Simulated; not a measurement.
# Mg4Pd4La4, PBE: a self-consistent calculation at fixed positions

Program: an electronic-structure code (development build), plane waves with its own PAW datasets. The cell is a known structure type with other elements put in, at an estimated volume. It was generated, and needn't be a real material.

## Input

Lengths are in Å, energies in eV and positions fractional. Keys for the starting density, mixing and convergence are left out.

```yaml
crystal:
  lattice:
    - [7.465317, 0.0, 0.0]
    - [0.0, 4.359959, 0.0]
    - [0.0, 0.0, 8.578603]
  atoms:
    - { symbol: Mg, position: [0.1368, 0.25, 0.0623] }
    - { symbol: Mg, position: [0.3632, 0.75, 0.5623] }
    - { symbol: Mg, position: [0.6368, 0.25, 0.4377] }
    - { symbol: Mg, position: [0.8632, 0.75, 0.9377] }
    - { symbol: Pd, position: [0.2748, 0.25, 0.37819] }
    - { symbol: Pd, position: [0.2252, 0.75, 0.87819] }
    - { symbol: Pd, position: [0.7748, 0.25, 0.12181] }
    - { symbol: Pd, position: [0.7252, 0.75, 0.62181] }
    - { symbol: La, position: [0.0298, 0.25, 0.67711] }
    - { symbol: La, position: [0.4702, 0.75, 0.17711] }
    - { symbol: La, position: [0.5298, 0.25, 0.82289] }
    - { symbol: La, position: [0.9702, 0.75, 0.32289] }
kpoints:
  mp_grid: { grid: [3, 4, 2], shift: [0.5, 0.5, 0.0] }
magnetization:
  spin_polarized: false
scf:
  occupations: { method: gaussian, width: 0.0181 }
  lower_state_search: "off"
hamiltonian:
  pseudopotentials: { kind: paw }
  xc: pbe
basis:
  ecutwfc: 420
```

## Result

- Free energy: -60594.4759 eV per cell, -5049.5397 eV per atom (its zero depends on the PAW datasets)
- Energy extrapolated to zero smearing: -60594.4759 eV per cell
- Valence electrons: 156
- k-points at the start of the run: 8
- Spin: not polarised

Electrons near each atom are the smooth valence density's integral over a sphere (radii in Å: Mg 1.40, Pd 1.40, La 1.40). The spheres may overlap, only waves up to 11 Å⁻¹ are summed, and the values aren't ionic charges.

| Atom | Electrons |
|---|---|
| Mg 1 | 9.08 |
| Mg 2 | 9.08 |
| Mg 3 | 9.08 |
| Mg 4 | 9.08 |
| Pd 5 | 17.32 |
| Pd 6 | 17.32 |
| Pd 7 | 17.32 |
| Pd 8 | 17.32 |
| La 9 | 8.22 |
| La 10 | 8.22 |
| La 11 | 8.22 |
| La 12 | 8.22 |

Long-wave Fourier components of the smooth valence density, as its integral over the cell times exp(-iG·r), in electrons:

| h k l | d, Å | Re | Im |
|---|---|---|---|
| 1 0 1 | 5.631 | 14.6 | 0.00 |
| 1 0 -1 | 5.631 | 14.6 | 0.00 |
| 0 0 2 | 4.289 | 9.90 | 0.00 |
| 0 1 1 | 3.887 | -29.8 | 0.00 |
| 0 1 -1 | 3.887 | 29.8 | 0.00 |
| 2 0 0 | 3.733 | -35.8 | 0.00 |
| 1 0 2 | 3.719 | 33.4 | 0.00 |
| 1 0 -2 | 3.719 | -33.4 | 0.00 |
| 1 1 1 | 3.447 | 17.2 | 0.00 |
| 1 1 -1 | 3.447 | 17.2 | 0.00 |
| 1 -1 1 | 3.447 | -17.2 | 0.00 |
| 1 -1 -1 | 3.447 | -17.2 | 0.00 |
| 2 0 1 | 3.423 | 5.97 | 0.00 |
| 2 0 -1 | 3.423 | -5.97 | 0.00 |

This state isn't known to be the ground state.
